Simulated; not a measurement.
# Sb2Na6, r2SCAN: a self-consistent calculation at fixed positions

Program: an electronic-structure code (development build), plane waves with its own PAW datasets. The cell is a known structure type with other elements put in, at an estimated volume. It was generated, and needn't be a real material.

## Input

Lengths are in Å, energies in eV and positions fractional. Keys for the starting density, mixing and convergence are left out.

```yaml
crystal:
  lattice:
    - [5.432354, 0.0, 0.0]
    - [-2.716177, 4.70456, 0.0]
    - [0.0, 0.0, 9.627272]
  atoms:
    - { symbol: Sb, position: [0.3333, 0.6667, 0.25] }
    - { symbol: Sb, position: [0.6666, 0.3333, 0.75] }
    - { symbol: Na, position: [0.0, 0.0, 0.25] }
    - { symbol: Na, position: [0.0, 0.0, 0.75] }
    - { symbol: Na, position: [0.3333, 0.6667, 0.583] }
    - { symbol: Na, position: [0.6666, 0.3333, 0.083] }
    - { symbol: Na, position: [0.3333, 0.6667, 0.917] }
    - { symbol: Na, position: [0.6667, 0.3334, 0.417] }
kpoints:
  mp_grid: { grid: [4, 4, 2], shift: [0.0, 0.0, 0.5] }
magnetization:
  spin_polarized: false
scf:
  occupations: { method: fermi_dirac }
  lower_state_search: "off"
hamiltonian:
  pseudopotentials: { kind: paw }
  xc: r2scan
basis:
  ecutwfc: 500
```

## Result

- Free energy: -21934.4758 eV per cell, -2741.8095 eV per atom (its zero depends on the PAW datasets)
- Energy extrapolated to zero smearing: -21934.4756 eV per cell
- Valence electrons: 84
- k-points at the start of the run: 16
- Spin: not polarised

Electrons near each atom are the smooth valence density's integral over a sphere (radii in Å: Sb 1.40, Na 1.40). The spheres may overlap, only waves up to 11 Å⁻¹ are summed, and the values aren't ionic charges.

| Atom | Electrons |
|---|---|
| Sb 1 | 13.13 |
| Sb 2 | 13.13 |
| Na 3 | 8.26 |
| Na 4 | 8.26 |
| Na 5 | 8.20 |
| Na 6 | 8.20 |
| Na 7 | 8.20 |
| Na 8 | 8.20 |

Long-wave Fourier components of the smooth valence density, as its integral over the cell times exp(-iG·r), in electrons:

| h k l | d, Å | Re | Im |
|---|---|---|---|
| 0 0 2 | 4.814 | -24.3 | 0.00 |
| 0 1 0 | 4.705 | -12.1 | 0.00 |
| 1 0 0 | 4.705 | -12.1 | -0.01 |
| 1 -1 0 | 4.705 | -12.1 | -0.01 |
| 0 1 1 | 4.227 | 6.88 | 0.00 |
| 0 1 -1 | 4.227 | -6.87 | 0.00 |
| 1 0 1 | 4.227 | -6.87 | -0.01 |
| 1 0 -1 | 4.227 | 6.86 | 0.00 |
| 1 -1 1 | 4.227 | 6.87 | 0.00 |
| 1 -1 -1 | 4.227 | -6.87 | 0.00 |
| 0 1 2 | 3.365 | -11.2 | 0.00 |
| 0 1 -2 | 3.365 | -11.2 | 0.00 |
| 1 0 2 | 3.365 | -11.2 | 0.01 |
| 1 0 -2 | 3.365 | -11.2 | 0.00 |

This state isn't known to be the ground state.
